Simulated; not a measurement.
# P4, a composed functional: a self-consistent calculation at fixed positions

Program: an electronic-structure code (development build), plane waves with its own PAW datasets. The cell matches entry 9012486 of the Crystallography Open Database, at 1.025 times its volume per atom.

## Input

Lengths are in Å, energies in eV and positions fractional. Keys for the starting density, mixing and convergence are left out.

```yaml
crystal:
  lattice:
    - [1.6704716, 5.28018865, 0.0]
    - [1.6704716, -5.28018865, 0.0]
    - [0.0, 0.0, -4.41049272]
  atoms:
    - { symbol: P, position: [0.1034, 0.8966, 0.9194] }
    - { symbol: P, position: [0.3966, 0.6034, 0.4194] }
    - { symbol: P, position: [0.8966, 0.1034, 0.0806] }
    - { symbol: P, position: [0.6034, 0.3966, 0.5806] }
kpoints:
  mp_grid: { grid: [6, 6, 4], shift: [0.5, 0.5, 0.5] }
magnetization:
  spin_polarized: false
scf:
  occupations: { method: fermi_dirac }
  lower_state_search: "off"
hamiltonian:
  pseudopotentials: { kind: paw }
  xc: { exchange: b88, correlation: pbe }
basis:
  ecutwfc: 420
```

## Result

- Free energy: -3034.9802 eV per cell, -758.7451 eV per atom (its zero depends on the PAW datasets)
- Energy extrapolated to zero smearing: -3034.9792 eV per cell
- Valence electrons: 20
- k-points at the start of the run: 24
- Spin: not polarised

Electrons near each atom are the smooth valence density's integral over a sphere (radii in Å: P 1.39). The spheres may overlap, only waves up to 11 Å⁻¹ are summed, and the values aren't ionic charges.

| Atom | Electrons |
|---|---|
| P 1 | 4.65 |
| P 2 | 4.65 |
| P 3 | 4.65 |
| P 4 | 4.65 |

Long-wave Fourier components of the smooth valence density, as its integral over the cell times exp(-iG·r), in electrons:

| h k l | d, Å | Re | Im |
|---|---|---|---|
| 1 -1 0 | 5.280 | 3.71 | 0.00 |
| 1 -1 1 | 3.385 | 4.02 | 0.00 |
| 1 -1 -1 | 3.385 | -4.02 | 0.00 |
| 2 -2 0 | 2.640 | -4.20 | 0.00 |
| 0 1 1 | 2.582 | 3.36 | 0.00 |
| 0 1 -1 | 2.582 | 3.36 | 0.00 |
| 1 0 1 | 2.582 | 3.36 | 0.00 |
| 1 0 -1 | 2.582 | 3.36 | 0.00 |
| 2 -2 1 | 2.265 | 0.92 | 0.00 |
| 2 -2 -1 | 2.265 | -0.92 | 0.00 |
| 0 0 2 | 2.205 | 1.26 | 0.00 |
| 1 -2 1 | 2.124 | -0.70 | 0.00 |
| 1 -2 -1 | 2.124 | -0.70 | 0.00 |
| 2 -1 1 | 2.124 | -0.70 | 0.00 |

This state isn't known to be the ground state.
